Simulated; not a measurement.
# O12Co2Re2Sr4, r2SCAN +U: a self-consistent calculation at fixed positions

Program: an electronic-structure code (development build), plane waves with its own PAW datasets. The cell is disordered. It was generated, and needn't be a real material.

## Input

Lengths are in Å, energies in eV and positions fractional. Keys for the starting density, mixing and convergence are left out.

```yaml
crystal:
  lattice:
    - [7.192716, -0.73936, -0.69285]
    - [0.073023, 5.604288, 0.080595]
    - [-0.910836, -0.323092, 6.449807]
  atoms:
    - { symbol: O, position: [0.176846, 0.38125, 0.484392] }
    - { symbol: O, position: [0.099521, 0.455359, 0.078809] }
    - { symbol: O, position: [0.166238, 0.609443, 0.322539] }
    - { symbol: O, position: [0.551002, 0.150576, 0.937073] }
    - { symbol: O, position: [0.457774, 0.682723, 0.05944] }
    - { symbol: O, position: [0.280208, 0.063617, 0.660512] }
    - { symbol: O, position: [0.95528, 0.334339, 0.572057] }
    - { symbol: O, position: [0.783499, 0.777549, 0.368469] }
    - { symbol: Co, position: [0.589183, 0.996777, 0.221363], spin: 3.0 }
    - { symbol: Co, position: [0.403977, 0.400765, 0.766502], spin: 3.0 }
    - { symbol: Re, position: [0.383332, 0.348356, 0.204114], spin: 2.0 }
    - { symbol: Re, position: [0.673898, 0.465467, 0.548451], spin: 2.0 }
    - { symbol: Sr, position: [0.767805, 0.547854, 0.030777] }
    - { symbol: Sr, position: [0.732249, 0.979962, 0.699318] }
    - { symbol: Sr, position: [0.116278, 0.706489, 0.778961] }
    - { symbol: Sr, position: [0.981175, 0.079221, 0.215345] }
    - { symbol: O, position: [0.071384, 0.136749, 0.727624] }
    - { symbol: O, position: [0.459428, 0.846987, 0.849731] }
    - { symbol: O, position: [0.318066, 0.032515, 0.382612] }
    - { symbol: O, position: [0.489435, 0.70989, 0.363992] }
kpoints:
  mp_grid: { grid: [3, 3, 3], shift: [0.5, 0.5, 0.0] }
magnetization:
  spin_polarized: true
scf:
  occupations: { method: fermi_dirac }
hamiltonian:
  pseudopotentials: { kind: paw }
  xc: r2scan
  hubbard:
    projectors: all-electron-ortho-atomic
    sites: [{ species: Co, l: d, u_eff: 5.65 }]
total_charge: -2
basis:
  ecutwfc: 500
```

## Result

- Free energy: -53012.0975 eV per cell, -2650.6049 eV per atom (its zero depends on the PAW datasets)
- Energy extrapolated to zero smearing: -53011.9910 eV per cell
- Valence electrons: 178
- k-points at the start of the run: 14
- Spin: collinear
- Total spin moment of the cell: about 6.3 μB

Electrons near each atom are the smooth valence density's integral over a sphere (radii in Å: O 0.95, Co 1.39, Re 1.40, Sr 1.40). The spheres may overlap, only waves up to 11 Å⁻¹ are summed, and the values aren't ionic charges. The spin moments are the program's own, from other spheres that don't overlap.

| Atom | Electrons | Spin moment, μB |
|---|---|---|
| O 1 | 5.56 | 0.04 |
| O 2 | 5.68 | -0.30 |
| O 3 | 5.47 | -0.47 |
| O 4 | 5.67 | 0.00 |
| O 5 | 5.68 | 0.05 |
| O 6 | 5.51 | -0.17 |
| O 7 | 5.61 | -0.16 |
| O 8 | 5.71 | 0.07 |
| Co 9 | 16.68 | 2.50 |
| Co 10 | 16.48 | 2.45 |
| Re 11 | 13.52 | 0.52 |
| Re 12 | 13.65 | 1.16 |
| Sr 13 | 8.32 | -0.04 |
| Sr 14 | 8.35 | -0.01 |
| Sr 15 | 8.23 | -0.03 |
| Sr 16 | 8.22 | -0.02 |
| O 17 | 5.56 | -0.12 |
| O 18 | 5.58 | 0.01 |
| O 19 | 5.51 | -0.08 |
| O 20 | 5.64 | 0.08 |

Long-wave Fourier components of the smooth valence density, as its integral over the cell times exp(-iG·r), in electrons:

| h k l | d, Å | Re | Im |
|---|---|---|---|
| 1 0 0 | 7.037 | -31.8 | -6.50 |
| 0 0 1 | 6.339 | -5.84 | -5.08 |
| 0 1 0 | 5.573 | -10.1 | -12.5 |
| 1 0 -1 | 5.370 | -15.7 | -8.63 |
| 1 -1 0 | 4.602 | 10.6 | 11.4 |
| 0 1 -1 | 4.315 | -5.52 | 13.4 |
| 1 0 1 | 4.245 | -3.84 | 4.03 |
| 1 1 0 | 4.168 | -14.9 | 10.1 |
| 0 1 1 | 4.067 | 9.48 | -4.90 |
| 1 -1 -1 | 3.920 | -21.1 | -3.07 |
| 1 1 -1 | 3.816 | -4.72 | -3.42 |
| 1 -1 1 | 3.555 | 5.49 | 11.9 |
| 2 0 0 | 3.518 | 9.56 | -6.07 |
| 2 0 -1 | 3.433 | 25.8 | 9.32 |

A later search on this cell and these settings reached a state 5.8 meV per atom lower, so the state above isn't the ground state.
